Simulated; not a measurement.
# Ta8Co4, PBE: a self-consistent calculation at fixed positions

Program: an electronic-structure code (development build), plane waves with its own PAW datasets. The cell is strained, with displaced atoms. It was generated, and needn't be a real material.

## Input

Lengths are in Å, energies in eV and positions fractional. Keys for the starting density, mixing and convergence are left out.

```yaml
crystal:
  lattice:
    - [5.305957, 0.016163, 0.025502]
    - [-2.638981, 4.467621, -0.009774]
    - [0.050895, 0.006861, 10.49263]
  atoms:
    - { symbol: Ta, position: [0.305263, 0.009835, 0.994535] }
    - { symbol: Ta, position: [0.627621, 0.630062, 0.01008] }
    - { symbol: Ta, position: [0.99003, 0.351896, 0.998202] }
    - { symbol: Ta, position: [0.677374, 0.00589, 0.49011] }
    - { symbol: Ta, position: [0.334135, 0.333941, 0.483607] }
    - { symbol: Ta, position: [0.009698, 0.677304, 0.506428] }
    - { symbol: Ta, position: [0.027947, 0.039158, 0.249997] }
    - { symbol: Ta, position: [0.004582, 0.003986, 0.743912] }
    - { symbol: Co, position: [0.326623, 0.682998, 0.251471] }
    - { symbol: Co, position: [0.343742, 0.670117, 0.73749] }
    - { symbol: Co, position: [0.674789, 0.353171, 0.24151] }
    - { symbol: Co, position: [0.68408, 0.349914, 0.750691] }
kpoints:
  mp_grid: { grid: [4, 4, 2], shift: [0.0, 0.0, 0.0] }
magnetization:
  spin_polarized: false
scf:
  occupations: { method: fermi_dirac }
  lower_state_search: "off"
hamiltonian:
  pseudopotentials: { kind: paw }
  xc: pbe
basis:
  ecutwfc: 420
```

## Result

- Free energy: -99953.4573 eV per cell, -8329.4548 eV per atom (its zero depends on the PAW datasets)
- Energy extrapolated to zero smearing: -99953.1003 eV per cell
- Valence electrons: 172
- k-points at the start of the run: 20
- Spin: not polarised

Electrons near each atom are the smooth valence density's integral over a sphere (radii in Å: Ta 1.40, Co 1.39). The spheres may overlap, only waves up to 11 Å⁻¹ are summed, and the values aren't ionic charges.

| Atom | Electrons |
|---|---|
| Ta 1 | 11.01 |
| Ta 2 | 10.94 |
| Ta 3 | 10.95 |
| Ta 4 | 10.96 |
| Ta 5 | 10.98 |
| Ta 6 | 10.96 |
| Ta 7 | 10.81 |
| Ta 8 | 10.76 |
| Co 9 | 16.19 |
| Co 10 | 16.14 |
| Co 11 | 16.20 |
| Co 12 | 16.15 |

Long-wave Fourier components of the smooth valence density, as its integral over the cell times exp(-iG·r), in electrons:

| h k l | d, Å | Re | Im |
|---|---|---|---|
| 0 0 1 | 10.492 | -0.90 | -1.77 |
| 0 0 2 | 5.246 | -20.6 | -2.22 |
| 1 0 0 | 4.577 | -8.93 | -2.43 |
| 1 -1 0 | 4.552 | -10.1 | -2.38 |
| 0 1 0 | 4.476 | -14.5 | -1.14 |
| 1 0 1 | 4.209 | -2.98 | 1.60 |
| 1 -1 1 | 4.188 | 0.02 | -3.85 |
| 1 0 -1 | 4.181 | 1.24 | -0.44 |
| 1 -1 -1 | 4.164 | 0.54 | -3.33 |
| 0 1 1 | 4.119 | -5.10 | -3.17 |
| 0 1 -1 | 4.115 | -1.45 | -2.82 |
| 0 0 3 | 3.497 | 2.47 | -2.99 |
| 1 0 2 | 3.464 | 11.8 | -1.18 |
| 1 -1 2 | 3.451 | 12.3 | 0.49 |

This state isn't known to be the ground state.
